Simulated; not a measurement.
# Pb4Nb12, a composed functional: a self-consistent calculation at fixed positions

Program: an electronic-structure code (development build), plane waves with its own PAW datasets. The cell is a slab in vacuum. It was generated, and needn't be a real material.

## Input

Lengths are in Å, energies in eV and positions fractional. Keys for the starting density, mixing and convergence are left out.

```yaml
crystal:
  lattice:
    - [5.185119, 0.0, 0.0]
    - [-0.088152, 5.317533, 0.0]
    - [0.0, 0.0, 26.19995113]
  atoms:
    - { symbol: Pb, position: [0.960827, 0.974705, 0.42499165] }
    - { symbol: Pb, position: [0.954948, 0.962625, 0.62942036] }
    - { symbol: Pb, position: [0.49721, 0.473794, 0.32979912] }
    - { symbol: Pb, position: [0.464433, 0.465778, 0.53096254] }
    - { symbol: Nb, position: [0.496334, 0.238445, 0.42310795] }
    - { symbol: Nb, position: [0.436461, 0.197941, 0.62158294] }
    - { symbol: Nb, position: [0.963489, 0.500193, 0.3718161] }
    - { symbol: Nb, position: [0.950747, 0.473071, 0.57619546] }
    - { symbol: Nb, position: [0.475545, 0.756397, 0.42407665] }
    - { symbol: Nb, position: [0.466665, 0.698369, 0.62751488] }
    - { symbol: Nb, position: [0.996905, 0.4889, 0.482407] }
    - { symbol: Nb, position: [0.953387, 0.422664, 0.67557191] }
    - { symbol: Nb, position: [0.743082, 0.986195, 0.32696703] }
    - { symbol: Nb, position: [0.714979, 0.962208, 0.5340573] }
    - { symbol: Nb, position: [0.23759, 0.987879, 0.32442809] }
    - { symbol: Nb, position: [0.196454, 0.968243, 0.52804627] }
kpoints:
  mp_grid: { grid: [4, 4, 1], shift: [0.0, 0.5, 0.0] }
magnetization:
  spin_polarized: false
scf:
  occupations: { method: methfessel_paxton, width: 0.0621 }
  lower_state_search: "off"
hamiltonian:
  pseudopotentials: { kind: paw }
  xc: { exchange: { rpw86: 0.74, pbe: 0.26 }, correlation: pbe }
efield:
  axis: 3
  dipole_correction: true
  amplitude: -0.209
basis:
  ecutwfc: 420
```

## Result

- Free energy: -102845.7169 eV per cell, -6427.8573 eV per atom (its zero depends on the PAW datasets)
- Energy extrapolated to zero smearing: -102845.7187 eV per cell
- Valence electrons: 212
- k-points at the start of the run: 8
- Spin: not polarised

Electrons near each atom are the smooth valence density's integral over a sphere (radii in Å: Pb 1.40, Nb 1.40). The spheres may overlap, only waves up to 11 Å⁻¹ are summed, and the values aren't ionic charges.

| Atom | Electrons |
|---|---|
| Pb 1 | 12.46 |
| Pb 2 | 12.47 |
| Pb 3 | 12.42 |
| Pb 4 | 12.53 |
| Nb 5 | 11.50 |
| Nb 6 | 11.52 |
| Nb 7 | 11.33 |
| Nb 8 | 11.67 |
| Nb 9 | 11.50 |
| Nb 10 | 11.44 |
| Nb 11 | 11.52 |
| Nb 12 | 11.26 |
| Nb 13 | 11.51 |
| Nb 14 | 11.59 |
| Nb 15 | 11.43 |
| Nb 16 | 11.58 |

Long-wave Fourier components of the smooth valence density, as the integral over the cell of the density times exp(-iG·r), in electrons:

| h k l | d, Å | Re | Im |
|---|---|---|---|
| 0 0 1 | 26.200 | -159 | -10.6 |
| 0 0 2 | 13.100 | 47.0 | 4.95 |
| 0 0 3 | 8.733 | 35.0 | 11.5 |
| 0 0 4 | 6.550 | -41.9 | -18.6 |
| 0 1 0 | 5.317 | 1.86 | -0.92 |
| 0 0 5 | 5.240 | 4.08 | 7.60 |
| 0 1 1 | 5.211 | 2.00 | -9.14 |
| 0 1 -1 | 5.211 | -4.13 | 7.79 |
| 1 0 0 | 5.184 | 0.82 | 4.16 |
| 1 0 1 | 5.086 | -0.65 | 8.24 |
| 1 0 -1 | 5.086 | -0.53 | -13.0 |
| 0 1 2 | 4.927 | -3.51 | 9.11 |
| 0 1 -2 | 4.927 | 2.25 | -2.56 |
| 1 0 2 | 4.821 | -0.85 | -9.16 |

This state isn't known to be the ground state.
